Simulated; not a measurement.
# Mg3Ga3Ce3, PBE: a self-consistent calculation at fixed positions

Program: an electronic-structure code (development build), plane waves with its own PAW datasets. The cell is a known structure type with other elements put in, at an estimated volume. It was generated, and needn't be a real material.

## Input

Lengths are in Å, energies in eV and positions fractional. Keys for the starting density, mixing and convergence are left out.

```yaml
crystal:
  lattice:
    - [3.75877767, 6.51039028, 0.0]
    - [-3.75877767, 6.51039028, 0.0]
    - [0.0, 0.0, 4.5608806]
  atoms:
    - { symbol: Mg, position: [0.2444, 0.7556, 0.5] }
    - { symbol: Mg, position: [0.7556, 0.0, 0.5] }
    - { symbol: Mg, position: [0.0, 0.2444, 0.5] }
    - { symbol: Ga, position: [0.0, 0.0, 0.0] }
    - { symbol: Ga, position: [0.3333, 0.3334, 0.5] }
    - { symbol: Ga, position: [0.6667, 0.6666, 0.5] }
    - { symbol: Ce, position: [0.57582, 0.42418, 0.0] }
    - { symbol: Ce, position: [0.42418, 0.0, 0.0] }
    - { symbol: Ce, position: [0.0, 0.57582, 0.0] }
kpoints:
  mp_grid: { grid: [3, 3, 4], shift: [0.0, 0.0, 0.5] }
magnetization:
  spin_polarized: true
scf:
  occupations: { method: fermi_dirac }
hamiltonian:
  pseudopotentials: { kind: paw }
  xc: pbe
basis:
  ecutwfc: 420
```

## Result

- Free energy: -36850.9152 eV per cell, -4094.5461 eV per atom (its zero depends on the PAW datasets)
- Energy extrapolated to zero smearing: -36850.5762 eV per cell
- Valence electrons: 105
- k-points at the start of the run: 8
- Spin: collinear
- Total spin moment of the cell: about 2.9 μB

Electrons near each atom are the smooth valence density's integral over a sphere (radii in Å: Mg 1.40, Ga 1.40, Ce 1.40). The spheres may overlap, only waves up to 11 Å⁻¹ are summed, and the values aren't ionic charges. The spin moments are the program's own, from other spheres that don't overlap.

| Atom | Electrons | Spin moment, μB |
|---|---|---|
| Mg 1 | 8.94 | 0.01 |
| Mg 2 | 8.94 | 0.01 |
| Mg 3 | 8.94 | 0.01 |
| Ga 4 | 12.01 | -0.02 |
| Ga 5 | 12.05 | -0.02 |
| Ga 6 | 12.05 | -0.02 |
| Ce 7 | 9.32 | 0.85 |
| Ce 8 | 9.33 | 0.85 |
| Ce 9 | 9.32 | 0.85 |

Long-wave Fourier components of the smooth valence density, as its integral over the cell times exp(-iG·r), in electrons:

| h k l | d, Å | Re | Im |
|---|---|---|---|
| 0 1 0 | 6.510 | 2.23 | 0.00 |
| 1 0 0 | 6.510 | 2.24 | 0.00 |
| 1 1 0 | 6.510 | 2.24 | 0.00 |
| 0 0 1 | 4.561 | -13.1 | 0.00 |
| 1 -1 0 | 3.759 | 16.0 | 4.15 |
| 1 2 0 | 3.759 | 16.0 | 4.15 |
| 2 1 0 | 3.759 | 16.0 | -4.15 |
| 0 1 1 | 3.735 | 7.18 | 0.00 |
| 0 1 -1 | 3.735 | 7.18 | 0.00 |
| 1 0 1 | 3.735 | 7.17 | 0.00 |
| 1 0 -1 | 3.735 | 7.17 | 0.00 |
| 1 1 1 | 3.735 | 7.17 | 0.00 |
| 1 1 -1 | 3.735 | 7.17 | 0.00 |
| 0 2 0 | 3.255 | 3.78 | 0.00 |

This state isn't known to be the ground state. An open f shell has many self-consistent states, and a run often ends in a higher one.
